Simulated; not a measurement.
# P2SrPd2, r2SCAN +U: a self-consistent calculation at fixed positions

Program: an electronic-structure code (development build), plane waves with its own PAW datasets. The cell is a crystal's, with a point defect. It was generated, and needn't be a real material.

## Input

Lengths are in Å, energies in eV and positions fractional. Keys for the starting density, mixing and convergence are left out.

```yaml
crystal:
  lattice:
    - [0.032436, 4.290951, 0.009117]
    - [4.200326, 0.032436, 0.085646]
    - [2.018244, 2.151247, -4.754092]
  atoms:
    - { symbol: P, position: [0.38812, 0.355938, 0.214083] }
    - { symbol: P, position: [0.591592, 0.622275, 0.794127] }
    - { symbol: Sr, position: [0.766142, 0.269417, 0.479008] }
    - { symbol: Pd, position: [0.261453, 0.750201, 0.510121] }
    - { symbol: Pd, position: [0.999891, 0.987309, 0.00524] }
kpoints:
  mp_grid: { grid: [5, 5, 4], shift: [0.5, 0.5, 0.5] }
magnetization:
  spin_polarized: false
scf:
  occupations: { method: fermi_dirac }
  lower_state_search: "off"
hamiltonian:
  pseudopotentials: { kind: paw }
  xc: r2scan
  hubbard:
    projectors: all-electron-ortho-atomic
    sites: [{ species: Pd, l: d, u_eff: 1.33 }]
basis:
  ecutwfc: 500
```

## Result

- Free energy: -19043.2909 eV per cell, -3808.6582 eV per atom (its zero depends on the PAW datasets)
- Energy extrapolated to zero smearing: -19043.2481 eV per cell
- Valence electrons: 56
- k-points at the start of the run: 50
- Spin: not polarised

Electrons near each atom are the smooth valence density's integral over a sphere (radii in Å: P 1.39, Sr 1.40, Pd 1.40). The spheres may overlap, only waves up to 11 Å⁻¹ are summed, and the values aren't ionic charges.

| Atom | Electrons |
|---|---|
| P 1 | 5.03 |
| P 2 | 4.94 |
| Sr 3 | 8.60 |
| Pd 4 | 17.48 |
| Pd 5 | 17.11 |

Eigenvalues of the Hubbard occupation matrices (for one spin):

- Pd 4 4d: 0.93 0.93 0.94 0.97 0.98
- Pd 5 4d: 0.93 0.95 0.97 0.97 0.98

Long-wave Fourier components of the smooth valence density, as the integral over the cell of the density times exp(-iG·r), in electrons:

| h k l | d, Å | Re | Im |
|---|---|---|---|
| 0 0 1 | 4.798 | -5.33 | -0.53 |
| 1 0 0 | 3.922 | 9.08 | -7.95 |
| 1 0 1 | 3.911 | 11.6 | 6.95 |
| 0 1 0 | 3.905 | 9.41 | 8.56 |
| 0 1 1 | 3.789 | 8.00 | -7.14 |
| 1 1 1 | 3.023 | -1.01 | 2.97 |
| 1 -1 0 | 2.978 | -1.15 | -0.20 |
| 0 1 -1 | 2.596 | 13.3 | -5.25 |
| 1 1 0 | 2.596 | 24.5 | -0.76 |
| 1 0 -1 | 2.569 | 10.4 | 6.92 |
| 1 -1 1 | 2.561 | 24.0 | -1.93 |
| 1 0 2 | 2.560 | 8.56 | -6.87 |
| 1 1 2 | 2.522 | 24.3 | -1.68 |
| 1 -1 -1 | 2.501 | 24.3 | -0.88 |

This state isn't known to be the ground state.
